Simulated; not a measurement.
# PbLi, a composed functional: a self-consistent calculation at fixed positions

Program: an electronic-structure code (development build), plane waves with its own PAW datasets. The cell is a slab in vacuum. It was generated, and needn't be a real material.

## Input

Lengths are in Å, energies in eV and positions fractional. Keys for the starting density, mixing and convergence are left out.

```yaml
crystal:
  lattice:
    - [3.481135, 0.0, 0.0]
    - [0.010233, 3.640271, 0.0]
    - [0.0, 0.0, 14.278075]
  atoms:
    - { symbol: Pb, position: [0.012994, 0.014278, 0.144591] }
    - { symbol: Li, position: [0.404686, 0.436233, 0.061181] }
kpoints:
  mp_grid: { grid: [5, 5, 1], shift: [0.5, 0.0, 0.0] }
magnetization:
  spin_polarized: false
scf:
  occupations: { method: fermi_dirac }
  lower_state_search: "off"
hamiltonian:
  pseudopotentials: { kind: paw }
  xc:
    exchange: { pbe: { weight: 1.0, kappa: 0.882, mu: 0.2436 } }
    correlation: pbe
basis:
  ecutwfc: 420
```

## Result

- Free energy: -12154.5268 eV per cell, -6077.2634 eV per atom (its zero depends on the PAW datasets)
- Energy extrapolated to zero smearing: -12154.4997 eV per cell
- Valence electrons: 17
- k-points at the start of the run: 13
- Spin: not polarised

Electrons near each atom are the smooth valence density's integral over a sphere (radii in Å: Pb 1.40, Li 1.40). The spheres may overlap, only waves up to 11 Å⁻¹ are summed, and the values aren't ionic charges.

| Atom | Electrons |
|---|---|
| Pb 1 | 12.02 |
| Li 2 | 2.78 |

Long-wave Fourier components of the smooth valence density, as its integral over the cell times exp(-iG·r), in electrons:

| h k l | d, Å | Re | Im |
|---|---|---|---|
| 0 0 1 | 14.278 | 11.0 | -11.8 |
| 0 0 2 | 7.139 | -1.13 | -13.8 |
| 0 0 3 | 4.759 | -8.76 | -6.45 |
| 0 1 0 | 3.640 | 7.09 | -1.58 |
| 0 0 4 | 3.570 | -7.72 | 2.05 |
| 0 1 1 | 3.527 | 2.79 | -7.31 |
| 0 1 -1 | 3.527 | 4.63 | 4.92 |
| 1 0 0 | 3.481 | 6.93 | -1.80 |
| 1 0 1 | 3.382 | 2.72 | -7.35 |
| 1 0 -1 | 3.382 | 4.63 | 4.50 |
| 0 1 2 | 3.243 | -4.37 | -6.91 |
| 0 1 -2 | 3.243 | -1.88 | 6.21 |
| 1 0 2 | 3.129 | -4.30 | -7.01 |
| 1 0 -2 | 3.129 | -1.55 | 5.82 |

This state isn't known to be the ground state.
